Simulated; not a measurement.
# PdMn3N, PBE0: a self-consistent calculation at fixed positions

Program: an electronic-structure code (development build), plane waves with its own PAW datasets. The cell is strained, with displaced atoms. It was generated, and needn't be a real material.

## Input

Lengths are in Å, energies in eV and positions fractional. Keys for the starting density, mixing and convergence are left out.

```yaml
crystal:
  lattice:
    - [3.808063, 0.005324, -0.042753]
    - [0.005324, 3.820801, 0.019325]
    - [-0.042753, 0.019325, 3.837004]
  atoms:
    - { symbol: Pd, position: [0.009867, 0.052156, 0.97379], spin: 1.0 }
    - { symbol: Mn, position: [0.003695, 0.529359, 0.472562], spin: 4.5 }
    - { symbol: Mn, position: [0.476936, 0.01297, 0.524925], spin: 4.5 }
    - { symbol: Mn, position: [0.464184, 0.535492, 0.042338], spin: 4.5 }
    - { symbol: "N", position: [0.507459, 0.459837, 0.517947] }
kpoints:
  mp_grid: { grid: [5, 5, 5], shift: [0, 0, 0] }
magnetization:
  spin_polarized: true
scf:
  occupations: { method: fermi_dirac }
hamiltonian:
  pseudopotentials: { kind: paw }
  xc: pbe0
basis:
  ecutwfc: 420
```

## Result

- Free energy: -19053.6756 eV per cell, -3810.7351 eV per atom (its zero depends on the PAW datasets)
- Energy extrapolated to zero smearing: -19053.6692 eV per cell
- Valence electrons: 68
- k-points at the start of the run: 63
- Spin: collinear
- Total spin moment of the cell: about 3.7 μB

Electrons near each atom are the smooth valence density's integral over a sphere (radii in Å: Pd 1.40, Mn 1.40, N 1.02). The spheres may overlap, only waves up to 11 Å⁻¹ are summed, and the values aren't ionic charges. The spin moments are the program's own, from other spheres that don't overlap.

| Atom | Electrons | Spin moment, μB |
|---|---|---|
| Pd 1 | 17.68 | 0.11 |
| Mn 2 | 15.11 | 3.30 |
| Mn 3 | 15.38 | 2.95 |
| Mn 4 | 15.13 | -3.20 |
| N 5 | 5.44 | -0.03 |

Long-wave Fourier components of the smooth valence density, as its integral over the cell times exp(-iG·r), in electrons:

| h k l | d, Å | Re | Im |
|---|---|---|---|
| 0 0 1 | 3.836 | -2.23 | -0.59 |
| 0 1 0 | 3.821 | -2.10 | -1.61 |
| 1 0 0 | 3.807 | -1.55 | -5.27 |
| 1 0 -1 | 2.733 | 4.81 | -2.05 |
| 0 1 1 | 2.721 | 5.39 | 5.52 |
| 1 1 0 | 2.701 | 3.44 | -1.99 |
| 0 1 -1 | 2.693 | 2.03 | -8.42 |
| 1 -1 0 | 2.693 | 2.98 | 2.29 |
| 1 0 1 | 2.673 | 4.04 | -0.56 |
| 1 -1 -1 | 2.228 | 28.3 | 9.80 |
| 1 1 -1 | 2.217 | 28.6 | -4.35 |
| 1 1 1 | 2.199 | 30.1 | -5.34 |
| 1 -1 1 | 2.181 | 29.2 | 9.18 |
| 0 0 2 | 1.918 | 28.2 | -1.64 |

This state isn't known to be the ground state.
